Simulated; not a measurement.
# Na6Fe6F18, r2SCAN: a self-consistent calculation at fixed positions

Program: an electronic-structure code (development build), plane waves with its own PAW datasets. The cell is a slab in vacuum. It was generated, and needn't be a real material.

## Input

Lengths are in Å, energies in eV and positions fractional. Keys for the starting density, mixing and convergence are left out.

```yaml
crystal:
  lattice:
    - [7.224792, 0.0, 0.0]
    - [0.106903, -5.214106, 0.0]
    - [0.0, 0.0, 25.45964239]
  atoms:
    - { symbol: Na, position: [0.758287, 0.622308, 0.38502054] }
    - { symbol: Na, position: [0.766071, 0.77911, 0.50452583] }
    - { symbol: Na, position: [0.768407, 0.952163, 0.6261723] }
    - { symbol: Na, position: [0.248768, 0.485897, 0.33386172] }
    - { symbol: Na, position: [0.254434, 0.698836, 0.44974454] }
    - { symbol: Na, position: [0.274457, 0.853733, 0.56838992] }
    - { symbol: Fe, position: [0.012971, 0.151982, 0.41926386], spin: 4.0 }
    - { symbol: Fe, position: [0.036033, 0.326301, 0.53751986], spin: 4.0 }
    - { symbol: Fe, position: [0.024647, 0.50453, 0.65708827], spin: 4.0 }
    - { symbol: Fe, position: [0.508154, 0.162611, 0.41930977], spin: 4.0 }
    - { symbol: Fe, position: [0.51717, 0.318943, 0.53649025], spin: 4.0 }
    - { symbol: Fe, position: [0.532597, 0.529878, 0.65157546], spin: 4.0 }
    - { symbol: F, position: [0.754348, 0.992386, 0.42815813] }
    - { symbol: F, position: [0.774097, 0.173323, 0.54742405] }
    - { symbol: F, position: [0.786984, 0.345005, 0.66613828] }
    - { symbol: F, position: [0.266829, 0.315784, 0.4121173] }
    - { symbol: F, position: [0.277752, 0.471603, 0.52710906] }
    - { symbol: F, position: [0.281973, 0.653252, 0.64380343] }
    - { symbol: F, position: [0.061127, 0.829949, 0.37848305] }
    - { symbol: F, position: [0.070664, 0.998276, 0.49153529] }
    - { symbol: F, position: [0.089195, 0.188481, 0.60942977] }
    - { symbol: F, position: [0.564068, 0.288558, 0.34792367] }
    - { symbol: F, position: [0.577306, 0.483341, 0.46756668] }
    - { symbol: F, position: [0.58525, 0.65244, 0.57734156] }
    - { symbol: F, position: [0.94604, 0.298708, 0.34482093] }
    - { symbol: F, position: [0.965668, 0.474623, 0.46855038] }
    - { symbol: F, position: [0.971478, 0.643406, 0.58032381] }
    - { symbol: F, position: [0.448335, 0.832344, 0.37260874] }
    - { symbol: F, position: [0.454073, 0.007997, 0.49321249] }
    - { symbol: F, position: [0.463932, 0.169019, 0.61172424] }
kpoints:
  mp_grid: { grid: [3, 4, 1], shift: [0.0, 0.0, 0.0] }
magnetization:
  spin_polarized: true
scf:
  occupations: { method: fermi_dirac }
hamiltonian:
  pseudopotentials: { kind: paw }
  xc: r2scan
efield:
  axis: 3
  dipole_correction: true
basis:
  ecutwfc: 500
```

## Result

- Free energy: -50442.7620 eV per cell, -1681.4254 eV per atom (its zero depends on the PAW datasets)
- Energy extrapolated to zero smearing: -50442.6498 eV per cell
- Valence electrons: 276
- k-points at the start of the run: 7
- Spin: collinear

Electrons near each atom are the smooth valence density's integral over a sphere (radii in Å: Na 1.40, Fe 1.40, F 0.96). The spheres may overlap, only waves up to 11 Å⁻¹ are summed, and the values aren't ionic charges. The spin moments are the program's own, from other spheres that don't overlap.

| Atom | Electrons | Spin moment, μB |
|---|---|---|
| Na 1 | 8.29 | 0.00 |
| Na 2 | 8.42 | 0.00 |
| Na 3 | 8.33 | -0.01 |
| Na 4 | 8.24 | 0.00 |
| Na 5 | 8.41 | 0.00 |
| Na 6 | 8.40 | 0.00 |
| Fe 7 | 15.33 | 3.66 |
| Fe 8 | 15.68 | 3.48 |
| Fe 9 | 15.25 | 3.14 |
| Fe 10 | 15.50 | 3.67 |
| Fe 11 | 15.69 | 3.45 |
| Fe 12 | 15.28 | 3.10 |
| F 13 | 6.78 | 0.09 |
| F 14 | 6.78 | 0.09 |
| F 15 | 6.75 | 0.05 |
| F 16 | 6.80 | 0.10 |
| F 17 | 6.83 | 0.11 |
| F 18 | 6.76 | 0.06 |
| F 19 | 6.72 | 0.09 |
| F 20 | 6.77 | 0.08 |
| F 21 | 6.75 | 0.08 |
| F 22 | 6.70 | 0.14 |
| F 23 | 6.76 | 0.09 |
| F 24 | 6.76 | 0.07 |
| F 25 | 6.69 | 0.10 |
| F 26 | 6.77 | 0.09 |
| F 27 | 6.76 | 0.07 |
| F 28 | 6.69 | 0.08 |
| F 29 | 6.77 | 0.08 |
| F 30 | 6.73 | 0.07 |

Long-wave Fourier components of the smooth valence density, as its integral over the cell times exp(-iG·r), in electrons:

| h k l | d, Å | Re | Im |
|---|---|---|---|
| 0 0 1 | 25.460 | -222 | 10.8 |
| 0 0 2 | 12.730 | 97.6 | -9.86 |
| 0 0 3 | 8.486 | 14.2 | -2.12 |
| 1 0 0 | 7.223 | 0.35 | -1.66 |
| 1 0 1 | 6.949 | -6.04 | 2.89 |
| 1 0 -1 | 6.949 | 7.03 | 1.24 |
| 0 0 4 | 6.365 | -54.2 | 12.6 |
| 1 0 2 | 6.282 | 3.91 | -2.75 |
| 1 0 -2 | 6.282 | -7.35 | -2.77 |
| 1 0 3 | 5.501 | 2.96 | 0.80 |
| 1 0 -3 | 5.501 | -0.67 | 4.75 |
| 0 1 0 | 5.214 | -32.6 | -33.3 |
| 0 1 1 | 5.108 | 9.21 | 6.49 |
| 0 1 -1 | 5.108 | 25.0 | 49.9 |

This state isn't known to be the ground state.
